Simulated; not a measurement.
# Au4Se8Na4, PBE: a self-consistent calculation at fixed positions

Program: an electronic-structure code (development build), plane waves with its own PAW datasets. The cell is strained, with displaced atoms. It was generated, and needn't be a real material.

## Input

Lengths are in Å, energies in eV and positions fractional. Keys for the starting density, mixing and convergence are left out.

```yaml
crystal:
  lattice:
    - [6.908235, -0.104156, -0.095207]
    - [-0.124761, 8.840701, -0.009806]
    - [-1.833803, 0.018719, 6.353038]
  atoms:
    - { symbol: Au, position: [0.21478, 0.626734, 0.016724] }
    - { symbol: Au, position: [0.783899, 0.135349, 0.490841] }
    - { symbol: Au, position: [0.775574, 0.366936, 0.988836] }
    - { symbol: Au, position: [0.216748, 0.872035, 0.497189] }
    - { symbol: Se, position: [0.407123, 0.821432, 0.258908] }
    - { symbol: Se, position: [0.58462, 0.337198, 0.246466] }
    - { symbol: Se, position: [0.578092, 0.175563, 0.749759] }
    - { symbol: Se, position: [0.410687, 0.665975, 0.761161] }
    - { symbol: Na, position: [0.277687, 0.370445, 0.47941] }
    - { symbol: Na, position: [0.721893, 0.856074, 0.004999] }
    - { symbol: Na, position: [0.723946, 0.634113, 0.52307] }
    - { symbol: Na, position: [0.275162, 0.129499, 0.988344] }
    - { symbol: Se, position: [0.96952, 0.573956, 0.206865] }
    - { symbol: Se, position: [0.028553, 0.078404, 0.306993] }
    - { symbol: Se, position: [0.027543, 0.429459, 0.786044] }
    - { symbol: Se, position: [0.966206, 0.913849, 0.705531] }
kpoints:
  mp_grid: { grid: [3, 2, 3], shift: [0.5, 0.0, 0.5] }
magnetization:
  spin_polarized: false
scf:
  occupations: { method: fermi_dirac, width: 0.022 }
  lower_state_search: "off"
hamiltonian:
  pseudopotentials: { kind: paw }
  xc: pbe
basis:
  ecutwfc: 420
```

## Result

- Free energy: -102303.1707 eV per cell, -6393.9482 eV per atom (its zero depends on the PAW datasets)
- Energy extrapolated to zero smearing: -102303.1707 eV per cell
- Valence electrons: 240
- k-points at the start of the run: 10
- Spin: not polarised

Electrons near each atom are the smooth valence density's integral over a sphere (radii in Å: Au 1.40, Se 1.40, Na 1.40). The spheres may overlap, only waves up to 11 Å⁻¹ are summed, and the values aren't ionic charges.

| Atom | Electrons |
|---|---|
| Au 1 | 18.06 |
| Au 2 | 17.92 |
| Au 3 | 18.02 |
| Au 4 | 17.99 |
| Se 5 | 15.18 |
| Se 6 | 15.06 |
| Se 7 | 15.09 |
| Se 8 | 15.05 |
| Na 9 | 8.25 |
| Na 10 | 8.24 |
| Na 11 | 8.26 |
| Na 12 | 8.23 |
| Se 13 | 15.12 |
| Se 14 | 15.15 |
| Se 15 | 15.08 |
| Se 16 | 15.01 |

Long-wave Fourier components of the smooth valence density, as the integral over the cell of the density times exp(-iG·r), in electrons:

| h k l | d, Å | Re | Im |
|---|---|---|---|
| 0 1 0 | 8.838 | -3.72 | 0.84 |
| 1 0 0 | 6.609 | 15.4 | -0.62 |
| 0 0 1 | 6.327 | -1.43 | -0.84 |
| 1 0 -1 | 5.425 | 0.58 | 1.06 |
| 1 -1 0 | 5.367 | -42.1 | -2.44 |
| 1 1 0 | 5.221 | 44.0 | 0.83 |
| 0 1 -1 | 5.152 | -37.4 | 0.89 |
| 0 1 1 | 5.138 | -36.5 | 0.91 |
| 1 -1 -1 | 4.668 | -7.74 | -1.94 |
| 1 1 -1 | 4.580 | -4.62 | 5.16 |
| 0 2 0 | 4.419 | -6.72 | 0.12 |
| 1 0 1 | 4.024 | -5.75 | 0.04 |
| 1 -2 0 | 3.723 | 51.6 | -2.29 |
| 1 -1 1 | 3.689 | -35.9 | 0.28 |

This state isn't known to be the ground state.
